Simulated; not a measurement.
# Br4Cd2, PBE: a self-consistent calculation at fixed positions

Program: an electronic-structure code (development build), plane waves with its own PAW datasets. The cell is disordered. It was generated, and needn't be a real material.

## Input

Lengths are in Å, energies in eV and positions fractional. Keys for the starting density, mixing and convergence are left out.

```yaml
crystal:
  lattice:
    - [6.597623, -1.606518, -0.276253]
    - [0.010313, 4.79796, 0.048816]
    - [1.497886, -0.072908, 5.746332]
  atoms:
    - { symbol: Br, position: [0.108359, 0.31542, 0.538858] }
    - { symbol: Br, position: [0.917289, 0.235748, 0.116164] }
    - { symbol: Cd, position: [0.830203, 0.723818, 0.797052] }
    - { symbol: Cd, position: [0.297636, 0.728181, 0.907453] }
    - { symbol: Br, position: [0.474934, 0.288087, 0.156938] }
    - { symbol: Br, position: [0.633692, 0.169448, 0.571783] }
kpoints:
  mp_grid: { grid: [3, 4, 3], shift: [0.5, 0.5, 0.0] }
magnetization:
  spin_polarized: false
scf:
  occupations: { method: fermi_dirac }
  lower_state_search: "off"
hamiltonian:
  pseudopotentials: { kind: paw }
  xc: pbe
basis:
  ecutwfc: 420
```

## Result

- Free energy: -27641.9194 eV per cell, -4606.9866 eV per atom (its zero depends on the PAW datasets)
- Energy extrapolated to zero smearing: -27641.8549 eV per cell
- Valence electrons: 68
- k-points at the start of the run: 18
- Spin: not polarised

Electrons near each atom are the smooth valence density's integral over a sphere (radii in Å: Br 1.40, Cd 1.40). The spheres may overlap, only waves up to 11 Å⁻¹ are summed, and the values aren't ionic charges.

| Atom | Electrons |
|---|---|
| Br 1 | 5.96 |
| Br 2 | 5.97 |
| Cd 3 | 18.40 |
| Cd 4 | 18.40 |
| Br 5 | 5.96 |
| Br 6 | 5.97 |

Long-wave Fourier components of the smooth valence density, as its integral over the cell times exp(-iG·r), in electrons:

| h k l | d, Å | Re | Im |
|---|---|---|---|
| 1 0 0 | 6.453 | 3.31 | 1.16 |
| 0 0 1 | 5.801 | 16.6 | 22.0 |
| 1 0 1 | 4.862 | -7.13 | -2.19 |
| 0 1 0 | 4.659 | -5.28 | 14.3 |
| 1 -1 0 | 4.297 | -5.30 | 0.23 |
| 1 0 -1 | 3.918 | 2.89 | -12.7 |
| 0 1 1 | 3.723 | -28.7 | 15.8 |
| 1 -1 1 | 3.625 | -1.64 | 2.54 |
| 0 1 -1 | 3.548 | 22.3 | 20.3 |
| 1 1 0 | 3.409 | 0.90 | 4.81 |
| 1 -1 -1 | 3.303 | -9.88 | -1.64 |
| 2 0 0 | 3.227 | -14.0 | 17.2 |
| 1 1 1 | 3.152 | 7.56 | -8.57 |
| 2 0 1 | 3.117 | -20.0 | 1.26 |

This state isn't known to be the ground state.
